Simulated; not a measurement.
# ZnWO6Sr2, r2SCAN: a self-consistent calculation at fixed positions

Program: an electronic-structure code (development build), plane waves with its own PAW datasets. The cell is strained, with displaced atoms. It was generated, and needn't be a real material.

## Input

Lengths are in Å, energies in eV and positions fractional. Keys for the starting density, mixing and convergence are left out.

```yaml
crystal:
  lattice:
    - [0.033678, 3.800412, 3.73836]
    - [3.928092, -0.042096, 3.814134]
    - [4.034661, 3.982756, -0.148665]
  atoms:
    - { symbol: Zn, position: [0.513244, 0.496554, 0.496736] }
    - { symbol: W, position: [0.001398, 0.004832, 0.997205] }
    - { symbol: O, position: [0.737011, 0.275124, 0.26994] }
    - { symbol: O, position: [0.268952, 0.724397, 0.280961] }
    - { symbol: O, position: [0.280831, 0.723938, 0.715356] }
    - { symbol: O, position: [0.723878, 0.277488, 0.735153] }
    - { symbol: O, position: [0.266905, 0.284094, 0.724896] }
    - { symbol: O, position: [0.728012, 0.724319, 0.2812] }
    - { symbol: Sr, position: [0.252817, 0.24765, 0.25864] }
    - { symbol: Sr, position: [0.743148, 0.755179, 0.743279] }
kpoints:
  mp_grid: { grid: [4, 4, 4], shift: [0.5, 0.5, 0.5] }
magnetization:
  spin_polarized: false
scf:
  occupations: { method: fermi_dirac }
  lower_state_search: "off"
hamiltonian:
  pseudopotentials: { kind: paw }
  xc: r2scan
basis:
  ecutwfc: 500
```

## Result

- Free energy: -24247.6343 eV per cell, -2424.7634 eV per atom (its zero depends on the PAW datasets)
- Energy extrapolated to zero smearing: -24247.6029 eV per cell
- Valence electrons: 82
- k-points at the start of the run: 32
- Spin: not polarised

Electrons near each atom are the smooth valence density's integral over a sphere (radii in Å: Zn 1.40, W 1.40, O 0.95, Sr 1.40). The spheres may overlap, only waves up to 11 Å⁻¹ are summed, and the values aren't ionic charges.

| Atom | Electrons |
|---|---|
| Zn 1 | 14.89 |
| W 2 | 12.16 |
| O 3 | 5.75 |
| O 4 | 5.73 |
| O 5 | 5.73 |
| O 6 | 5.76 |
| O 7 | 5.75 |
| O 8 | 5.79 |
| Sr 9 | 8.06 |
| Sr 10 | 8.05 |

Long-wave Fourier components of the smooth valence density, as its integral over the cell times exp(-iG·r), in electrons:

| h k l | d, Å | Re | Im |
|---|---|---|---|
| 0 0 1 | 4.682 | -5.85 | -0.01 |
| 0 1 0 | 4.518 | -5.16 | -0.43 |
| 1 1 1 | 4.447 | -4.02 | 0.29 |
| 1 0 0 | 4.399 | -4.67 | 0.74 |
| 0 1 1 | 3.962 | 17.2 | -1.07 |
| 1 0 1 | 3.906 | 17.1 | -0.45 |
| 1 1 0 | 3.845 | 17.1 | -1.25 |
| 1 1 2 | 2.831 | 15.5 | -0.29 |
| 0 1 -1 | 2.822 | 15.6 | -1.03 |
| 1 0 -1 | 2.783 | 15.1 | 0.32 |
| 1 2 1 | 2.736 | 15.0 | -0.43 |
| 1 -1 0 | 2.734 | 14.7 | 0.08 |
| 2 1 1 | 2.665 | 14.1 | -1.41 |
| 0 1 2 | 2.428 | 0.01 | 0.06 |

This state isn't known to be the ground state.
